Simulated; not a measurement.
# CeYbSe2, PBE: a self-consistent calculation at fixed positions

Program: an electronic-structure code (development build), plane waves with its own PAW datasets. The cell is a known structure type with other elements put in, then strained and with its atoms displaced. It was generated, and needn't be a real material.

## Input

Lengths are in Å, energies in eV and positions fractional. Keys for the starting density, mixing and convergence are left out.

```yaml
crystal:
  lattice:
    - [2.037907, 3.572952, 0.030961]
    - [-2.070907, 3.592005, 0.031915]
    - [0.009373, -2.326358, 6.98707]
  atoms:
    - { symbol: Ce, position: [0.974836, 0.923127, 0.983118] }
    - { symbol: Yb, position: [0.550581, 0.436725, 0.460508] }
    - { symbol: Se, position: [0.256693, 0.161859, 0.720729] }
    - { symbol: Se, position: [0.730821, 0.778669, 0.314185] }
kpoints:
  mp_grid: { grid: [5, 5, 3], shift: [0.5, 0.0, 0.5] }
magnetization:
  spin_polarized: false
scf:
  occupations: { method: fermi_dirac }
  lower_state_search: "off"
hamiltonian:
  pseudopotentials: { kind: paw }
  xc: pbe
basis:
  ecutwfc: 420
```

## Result

- Free energy: -31314.5982 eV per cell, -7828.6496 eV per atom (its zero depends on the PAW datasets)
- Energy extrapolated to zero smearing: -31314.4275 eV per cell
- Valence electrons: 68
- k-points at the start of the run: 38
- Spin: not polarised

Electrons near each atom are the smooth valence density's integral over a sphere (radii in Å: Ce 1.40, Yb 1.40, Se 1.40). The spheres may overlap, only waves up to 11 Å⁻¹ are summed, and the values aren't ionic charges.

| Atom | Electrons |
|---|---|
| Ce 1 | 9.31 |
| Yb 2 | 22.33 |
| Se 3 | 15.15 |
| Se 4 | 15.36 |

Long-wave Fourier components of the smooth valence density, as its integral over the cell times exp(-iG·r), in electrons:

| h k l | d, Å | Re | Im |
|---|---|---|---|
| 0 0 1 | 7.007 | -20.1 | -3.43 |
| 0 1 0 | 3.533 | -2.90 | -2.64 |
| 1 1 -1 | 3.521 | -12.5 | 6.04 |
| 1 0 0 | 3.505 | -13.3 | 6.47 |
| 0 0 2 | 3.504 | 1.89 | 14.1 |
| 1 1 0 | 3.409 | -0.07 | -0.34 |
| 0 1 -1 | 3.378 | 0.04 | -2.23 |
| 1 0 -1 | 3.355 | -1.35 | -12.4 |
| 0 1 1 | 2.970 | 33.9 | 13.7 |
| 1 0 1 | 2.953 | 41.7 | -1.48 |
| 1 1 -2 | 2.936 | 37.4 | 4.11 |
| 1 1 1 | 2.751 | -0.69 | -1.01 |
| 0 1 -2 | 2.713 | -7.62 | 4.30 |
| 1 0 -2 | 2.701 | 5.41 | 14.3 |

This state isn't known to be the ground state.
